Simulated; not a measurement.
# PrSi2Au2, PBE: a self-consistent calculation at fixed positions

Program: an electronic-structure code (development build), plane waves with its own PAW datasets. The cell is strained, with displaced atoms. It was generated, and needn't be a real material.

## Input

Lengths are in Å, energies in eV and positions fractional. Keys for the starting density, mixing and convergence are left out.

```yaml
crystal:
  lattice:
    - [0.002013, 4.200652, -0.003425]
    - [4.202159, 0.002013, -0.013432]
    - [2.11799, 2.105388, -4.954671]
  atoms:
    - { symbol: Pr, position: [0.024853, 0.016216, 0.002397] }
    - { symbol: Si, position: [0.405701, 0.369423, 0.216932] }
    - { symbol: Si, position: [0.583547, 0.580172, 0.793036] }
    - { symbol: Au, position: [0.752352, 0.266387, 0.490466] }
    - { symbol: Au, position: [0.256679, 0.748211, 0.507343] }
kpoints:
  mp_grid: { grid: [5, 5, 4], shift: [0.0, 0.0, 0.0] }
magnetization:
  spin_polarized: false
scf:
  occupations: { method: fermi_dirac }
  lower_state_search: "off"
hamiltonian:
  pseudopotentials: { kind: paw }
  xc: pbe
basis:
  ecutwfc: 420
```

## Result

- Free energy: -34506.7018 eV per cell, -6901.3404 eV per atom (its zero depends on the PAW datasets)
- Energy extrapolated to zero smearing: -34506.4982 eV per cell
- Valence electrons: 59
- k-points at the start of the run: 51
- Spin: not polarised

Electrons near each atom are the smooth valence density's integral over a sphere (radii in Å: Pr 1.40, Si 1.40, Au 1.40). The spheres may overlap, only waves up to 11 Å⁻¹ are summed, and the values aren't ionic charges.

| Atom | Electrons |
|---|---|
| Pr 1 | 10.49 |
| Si 2 | 3.93 |
| Si 3 | 3.89 |
| Au 4 | 18.13 |
| Au 5 | 18.13 |

Long-wave Fourier components of the smooth valence density, as its integral over the cell times exp(-iG·r), in electrons:

| h k l | d, Å | Re | Im |
|---|---|---|---|
| 0 0 1 | 4.946 | -20.9 | -0.40 |
| 0 1 1 | 3.877 | 4.68 | -1.30 |
| 1 0 1 | 3.869 | 6.61 | -1.36 |
| 1 0 0 | 3.864 | 3.87 | -1.30 |
| 0 1 0 | 3.859 | 2.97 | -1.19 |
| 1 1 1 | 2.972 | -15.9 | 0.44 |
| 1 -1 0 | 2.969 | -15.6 | -0.98 |
| 0 1 2 | 2.602 | 5.83 | -0.58 |
| 1 0 2 | 2.596 | 2.46 | -0.80 |
| 1 0 -1 | 2.592 | 3.84 | -0.57 |
| 0 1 -1 | 2.586 | 6.98 | -0.42 |
| 1 1 2 | 2.554 | 24.1 | -2.40 |
| 1 -1 -1 | 2.550 | 24.5 | 0.01 |
| 1 -1 1 | 2.542 | 24.0 | 0.17 |

This state isn't known to be the ground state.
